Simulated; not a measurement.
# Co2P2S2, HSE06: a self-consistent calculation at fixed positions

Program: an electronic-structure code (development build), plane waves with its own PAW datasets. The cell is a known structure type with other elements put in, then strained and with its atoms displaced. It was generated, and needn't be a real material.

## Input

Lengths are in Å, energies in eV and positions fractional. Keys for the starting density, mixing and convergence are left out.

```yaml
crystal:
  lattice:
    - [4.445855, -0.000921, -0.000248]
    - [-0.001106, 5.339025, 0.000509]
    - [-0.000183, 0.000314, 3.290537]
  atoms:
    - { symbol: Co, position: [0.297097, 0.995228, 0.004461], spin: 3.0 }
    - { symbol: Co, position: [0.722771, 0.48606, 0.525082], spin: 3.0 }
    - { symbol: P, position: [0.052234, 0.365618, 0.04351], spin: 0.0 }
    - { symbol: P, position: [0.937996, 0.871417, 0.463343], spin: 0.0 }
    - { symbol: S, position: [0.44227, 0.638527, 0.974871], spin: 0.0 }
    - { symbol: S, position: [0.544765, 0.131768, 0.506552], spin: 0.0 }
kpoints:
  mp_grid: { grid: [2, 2, 3], shift: [0, 0, 0] }
magnetization:
  spin_polarized: true
scf:
  occupations: { method: gaussian, width: 0.2938 }
hamiltonian:
  pseudopotentials: { kind: paw }
  xc: hse06
basis:
  ecutwfc: 420
```

## Result

The hybrid ran on the mesh above. Its free energy and density were then corrected to a 4×4×6 mesh, by adding the change that a PBE run showed between the two meshes.

- Free energy: -13567.4610 eV per cell, -2261.2435 eV per atom (its zero depends on the PAW datasets)
- Valence electrons: 56
- k-points at the start of the run: 8
- Spin: collinear, with every site's spin moment under 0.01 μB

Electrons near each atom are the smooth valence density's integral over a sphere (radii in Å: Co 1.39, P 1.39, S 1.32). The spheres may overlap, only waves up to 11 Å⁻¹ are summed, and the values aren't ionic charges.

| Atom | Electrons |
|---|---|
| Co 1 | 17.95 |
| Co 2 | 17.77 |
| P 3 | 4.71 |
| P 4 | 4.66 |
| S 5 | 5.86 |
| S 6 | 5.95 |

Long-wave Fourier components of the smooth valence density, as its integral over the cell times exp(-iG·r), in electrons:

| h k l | d, Å | Re | Im |
|---|---|---|---|
| 0 1 0 | 5.339 | 0.28 | -0.83 |
| 1 0 0 | 4.446 | -8.64 | 0.29 |
| 1 -1 0 | 3.417 | -3.66 | -23.7 |
| 1 1 0 | 3.416 | 0.13 | -23.8 |
| 0 0 1 | 3.291 | 0.12 | 1.31 |
| 0 1 1 | 2.801 | 19.2 | 0.33 |
| 0 1 -1 | 2.801 | 19.4 | 5.10 |
| 0 2 0 | 2.670 | 22.8 | 1.28 |
| 1 0 -1 | 2.645 | 0.68 | -23.8 |
| 1 0 1 | 2.645 | -3.46 | -26.0 |
| 1 -1 -1 | 2.370 | -4.97 | 3.47 |
| 1 -1 1 | 2.370 | -2.27 | 3.82 |
| 1 1 1 | 2.370 | -3.17 | -2.50 |
| 1 1 -1 | 2.370 | -6.10 | -4.19 |

This state isn't known to be the ground state. A hybrid can settle in a wrong state on a partly filled d or f shell, so these values are doubtful.
